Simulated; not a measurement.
# Ca2H2Br2, ωPBEh: a self-consistent calculation at fixed positions

Program: an electronic-structure code (development build), plane waves with its own PAW datasets. The cell is strained, with displaced atoms. It was generated, and needn't be a real material.

## Input

Lengths are in Å, energies in eV and positions fractional. Keys for the starting density, mixing and convergence are left out.

```yaml
crystal:
  lattice:
    - [3.923038, -0.005311, -0.004709]
    - [-0.005311, 3.878552, 0.009633]
    - [-0.009656, 0.019752, 7.889835]
  atoms:
    - { symbol: Ca, position: [0.012833, 0.510766, 0.139592] }
    - { symbol: Ca, position: [0.52859, 0.008128, 0.857387] }
    - { symbol: H, position: [0.019063, 0.99776, 0.997664] }
    - { symbol: H, position: [0.499032, 0.472372, 0.992677] }
    - { symbol: Br, position: [0.031026, 0.489827, 0.678417] }
    - { symbol: Br, position: [0.506683, 0.036735, 0.33523] }
kpoints:
  mp_grid: { grid: [3, 3, 2], shift: [0, 0, 0] }
magnetization:
  spin_polarized: false
scf:
  occupations: { method: fermi_dirac, width: 0.0569 }
hamiltonian:
  pseudopotentials: { kind: paw }
  xc: wpbeh
basis:
  ecutwfc: 420
```

## Result

The hybrid ran on the mesh above. Its free energy and density were then corrected to a 5×5×3 mesh, by adding the change that a PBE run showed between the two meshes.

- Free energy: -9246.1958 eV per cell, -1541.0326 eV per atom (its zero depends on the PAW datasets)
- Valence electrons: 36
- k-points at the start of the run: 10
- Spin: not polarised

Electrons near each atom are the smooth valence density's integral over a sphere (radii in Å: Ca 1.40, H 0.66, Br 1.40). The spheres may overlap, only waves up to 11 Å⁻¹ are summed, and the values aren't ionic charges.

| Atom | Electrons |
|---|---|
| Ca 1 | 8.38 |
| Ca 2 | 8.42 |
| H 3 | 0.70 |
| H 4 | 0.70 |
| Br 5 | 6.11 |
| Br 6 | 6.10 |

Long-wave Fourier components of the smooth valence density, as its integral over the cell times exp(-iG·r), in electrons:

| h k l | d, Å | Re | Im |
|---|---|---|---|
| 0 0 1 | 7.890 | 7.31 | 0.42 |
| 0 0 2 | 3.945 | -5.50 | 0.49 |
| 1 0 0 | 3.923 | 0.00 | -0.10 |
| 0 1 0 | 3.878 | -0.08 | -1.29 |
| 1 0 -1 | 3.516 | 0.92 | 3.60 |
| 1 0 1 | 3.509 | -0.03 | -2.61 |
| 0 1 1 | 3.488 | -0.25 | 3.62 |
| 0 1 -1 | 3.474 | -0.36 | -2.73 |
| 1 0 -2 | 2.785 | 1.66 | 14.3 |
| 1 0 2 | 2.778 | -1.92 | -14.2 |
| 0 1 2 | 2.773 | 1.17 | 14.5 |
| 1 -1 0 | 2.762 | -13.5 | 0.66 |
| 0 1 -2 | 2.759 | -0.79 | -13.8 |
| 1 1 0 | 2.754 | -13.3 | 2.96 |

This state isn't known to be the ground state.
